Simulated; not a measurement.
# Br6C2H2, PBE: a self-consistent calculation at fixed positions

Program: an electronic-structure code (development build), plane waves with its own PAW datasets. The cell is a slab in vacuum. It was generated, and needn't be a real material.

## Input

Lengths are in Å, energies in eV and positions fractional. Keys for the starting density, mixing and convergence are left out.

```yaml
crystal:
  lattice:
    - [6.25278, 0.0, 0.0]
    - [-0.225667, 7.053628, 0.0]
    - [0.0, 0.0, 12.510114]
  atoms:
    - { symbol: Br, position: [0.048911, 0.013009, 0.085375] }
    - { symbol: Br, position: [0.919005, 0.517132, 0.244923] }
    - { symbol: Br, position: [0.147124, 0.018675, 0.365476] }
    - { symbol: Br, position: [0.476589, 0.520048, 0.349328] }
    - { symbol: Br, position: [0.595212, 0.014376, 0.195656] }
    - { symbol: Br, position: [0.385206, 0.517242, 0.058543] }
    - { symbol: C, position: [0.742215, 0.098672, 0.079031] }
    - { symbol: C, position: [0.757238, 0.621542, 0.350568] }
    - { symbol: H, position: [0.76919, 0.219374, 0.071072] }
    - { symbol: H, position: [0.770213, 0.746216, 0.367275] }
kpoints:
  mp_grid: { grid: [3, 3, 1], shift: [0.0, 0.0, 0.0] }
magnetization:
  spin_polarized: false
scf:
  occupations: { method: fermi_dirac }
  lower_state_search: "off"
hamiltonian:
  pseudopotentials: { kind: paw }
  xc: pbe
basis:
  ecutwfc: 420
```

## Result

- Free energy: -17225.4246 eV per cell, -1722.5425 eV per atom (its zero depends on the PAW datasets)
- Energy extrapolated to zero smearing: -17225.3028 eV per cell
- Valence electrons: 52
- k-points at the start of the run: 5
- Spin: not polarised

Electrons near each atom are the smooth valence density's integral over a sphere (radii in Å: Br 1.40, C 1.06, H 0.66). The spheres may overlap, only waves up to 11 Å⁻¹ are summed, and the values aren't ionic charges.

| Atom | Electrons |
|---|---|
| Br 1 | 5.98 |
| Br 2 | 6.18 |
| Br 3 | 5.90 |
| Br 4 | 6.12 |
| Br 5 | 6.20 |
| Br 6 | 5.88 |
| C 7 | 4.11 |
| C 8 | 4.17 |
| H 9 | 1.20 |
| H 10 | 1.13 |

Long-wave Fourier components of the smooth valence density, as its integral over the cell times exp(-iG·r), in electrons:

| h k l | d, Å | Re | Im |
|---|---|---|---|
| 0 0 1 | 12.510 | 7.42 | -35.0 |
| 0 1 0 | 7.054 | 0.58 | 0.70 |
| 0 0 2 | 6.255 | -4.08 | -1.07 |
| 1 0 0 | 6.250 | -0.56 | 3.35 |
| 0 1 1 | 6.144 | 5.89 | -4.06 |
| 0 1 -1 | 6.144 | 3.09 | -4.61 |
| 1 0 1 | 5.591 | 4.31 | 0.84 |
| 1 0 -1 | 5.591 | -4.78 | 0.87 |
| 1 -1 0 | 4.754 | 8.32 | 0.02 |
| 0 1 2 | 4.680 | -2.40 | -9.75 |
| 0 1 -2 | 4.680 | 7.83 | 5.20 |
| 1 1 0 | 4.605 | 7.20 | -1.31 |
| 1 -1 1 | 4.444 | -5.37 | 5.30 |
| 1 -1 -1 | 4.444 | -1.09 | 11.3 |

This state isn't known to be the ground state.
